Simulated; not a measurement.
# Hg4In4, PBE: a self-consistent calculation at fixed positions

Program: an electronic-structure code (development build), plane waves with its own PAW datasets. The cell is strained, with displaced atoms. It was generated, and needn't be a real material.

## Input

Lengths are in Å, energies in eV and positions fractional. Keys for the starting density, mixing and convergence are left out.

```yaml
crystal:
  lattice:
    - [1.866895, 5.268531, -4.431522]
    - [-5.397083, 0.921569, 4.358522]
    - [1.822657, 1.013578, 4.365816]
  atoms:
    - { symbol: Hg, position: [0.993205, 0.997654, 0.002777] }
    - { symbol: Hg, position: [0.492713, 0.46793, 0.991711] }
    - { symbol: Hg, position: [0.501525, 0.009727, 0.508629] }
    - { symbol: Hg, position: [0.002618, 0.498616, 0.505988] }
    - { symbol: In, position: [0.267778, 0.274988, 0.481015] }
    - { symbol: In, position: [0.741212, 0.754116, 0.493576] }
    - { symbol: In, position: [0.769565, 0.257153, 0.029473] }
    - { symbol: In, position: [0.230982, 0.749484, 0.993757] }
kpoints:
  mp_grid: { grid: [3, 3, 4], shift: [0.0, 0.5, 0.0] }
magnetization:
  spin_polarized: false
scf:
  occupations: { method: fermi_dirac }
  lower_state_search: "off"
hamiltonian:
  pseudopotentials: { kind: paw }
  xc: pbe
basis:
  ecutwfc: 420
```

## Result

- Free energy: -77644.9438 eV per cell, -9705.6180 eV per atom (its zero depends on the PAW datasets)
- Energy extrapolated to zero smearing: -77644.8812 eV per cell
- Valence electrons: 132
- k-points at the start of the run: 19
- Spin: not polarised

Electrons near each atom are the smooth valence density's integral over a sphere (radii in Å: Hg 1.40, In 1.40). The spheres may overlap, only waves up to 11 Å⁻¹ are summed, and the values aren't ionic charges.

| Atom | Electrons |
|---|---|
| Hg 1 | 18.60 |
| Hg 2 | 18.63 |
| Hg 3 | 18.59 |
| Hg 4 | 18.62 |
| In 5 | 11.43 |
| In 6 | 11.38 |
| In 7 | 11.43 |
| In 8 | 11.39 |

Long-wave Fourier components of the smooth valence density, as its integral over the cell times exp(-iG·r), in electrons:

| h k l | d, Å | Re | Im |
|---|---|---|---|
| 1 0 0 | 6.095 | 0.83 | -0.13 |
| 0 1 0 | 5.997 | -1.65 | -4.34 |
| 1 -1 0 | 5.712 | -0.13 | -1.70 |
| 0 0 1 | 4.530 | -0.09 | -0.98 |
| 1 -1 -1 | 4.375 | 23.9 | -2.14 |
| 1 0 -1 | 4.027 | 2.40 | 1.14 |
| 0 1 1 | 3.972 | -1.43 | -2.29 |
| 1 1 0 | 3.562 | -0.29 | 7.04 |
| 2 -1 0 | 3.384 | -5.21 | 3.49 |
| 1 0 1 | 3.341 | 4.57 | -1.37 |
| 0 1 -1 | 3.339 | 3.28 | -1.08 |
| 1 -2 0 | 3.333 | -1.04 | 2.77 |
| 2 -1 -1 | 3.245 | 0.74 | 1.73 |
| 1 -2 -1 | 3.187 | 1.65 | 7.81 |

This state isn't known to be the ground state.
